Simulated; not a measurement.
# EuCl2, r2SCAN +U with spin-orbit coupling: a self-consistent calculation at fixed positions

Program: an electronic-structure code (development build), plane waves with its own PAW datasets. The cell is a known structure type with other elements put in, at an estimated volume. It was generated, and needn't be a real material.

## Input

Lengths are in Å, energies in eV and positions fractional. Keys for the starting density, mixing and convergence are left out.

```yaml
crystal:
  lattice:
    - [0.0, 3.49763554, 3.49763554]
    - [3.49763554, 0.0, 3.49763554]
    - [3.49763554, 3.49763554, 0.0]
  atoms:
    - { symbol: Eu, position: [0.0, 0.0, 0.0] }
    - { symbol: Cl, position: [0.25, 0.25, 0.25] }
    - { symbol: Cl, position: [0.75, 0.75, 0.75] }
kpoints:
  mp_grid: { grid: [5, 5, 5], shift: [0.0, 0.0, 0.0] }
magnetization:
  noncollinear: true
  spin_orbit: true
scf:
  occupations: { method: fermi_dirac, width: 0.013 }
hamiltonian:
  pseudopotentials: { kind: paw_fr }
  xc: r2scan
  hubbard:
    projectors: all-electron-ortho-atomic
    sites: [{ species: Eu, l: f, u_eff: 3.66 }]
basis:
  ecutwfc: 500
```

## Result

- Free energy: -10927.8574 eV per cell, -3642.6191 eV per atom (its zero depends on the PAW datasets)
- Energy extrapolated to zero smearing: -10927.8515 eV per cell
- Valence electrons: 31
- k-points at the start of the run: 63 (the crystal's symmetry wasn't imposed)
- Spin: spinor wavefunctions, with every site's spin moment under 0.01 μB

Electrons near each atom are the smooth valence density's integral over a sphere (radii in Å: Eu 1.40, Cl 1.28). The spheres may overlap, only waves up to 11 Å⁻¹ are summed, and the values aren't ionic charges.

| Atom | Electrons |
|---|---|
| Eu 1 | 14.73 |
| Cl 2 | 6.27 |
| Cl 3 | 6.27 |

Eigenvalues of the Hubbard occupation matrices (spin and orbital together):

- Eu 1 4f: 0.00 0.00 0.00 0.00 0.01 0.01 0.49 0.49 1.00 1.00 1.00 1.00 1.00 1.00

Long-wave Fourier components of the smooth valence density, as the integral over the cell of the density times exp(-iG·r), in electrons:

| h k l | d, Å | Re | Im |
|---|---|---|---|
| 0 0 1 | 4.039 | 12.0 | 0.00 |
| 0 1 0 | 4.039 | 12.0 | 0.00 |
| 1 0 0 | 4.039 | 12.0 | 0.00 |
| 1 1 1 | 4.039 | 12.0 | 0.00 |
| 0 1 1 | 3.498 | 2.39 | 0.00 |
| 1 0 1 | 3.498 | 2.39 | 0.00 |
| 1 1 0 | 3.498 | 2.39 | 0.00 |
| 0 1 -1 | 2.473 | 13.1 | 0.00 |
| 1 0 -1 | 2.473 | 13.1 | 0.00 |
| 1 1 2 | 2.473 | 13.1 | 0.00 |
| 1 2 1 | 2.473 | 13.1 | 0.00 |
| 1 -1 0 | 2.473 | 13.1 | 0.00 |
| 2 1 1 | 2.473 | 13.1 | 0.00 |
| 0 1 2 | 2.109 | 6.61 | 0.00 |

A later search on this cell and these settings reached a state 2900 meV per atom lower, so the state above isn't the ground state.
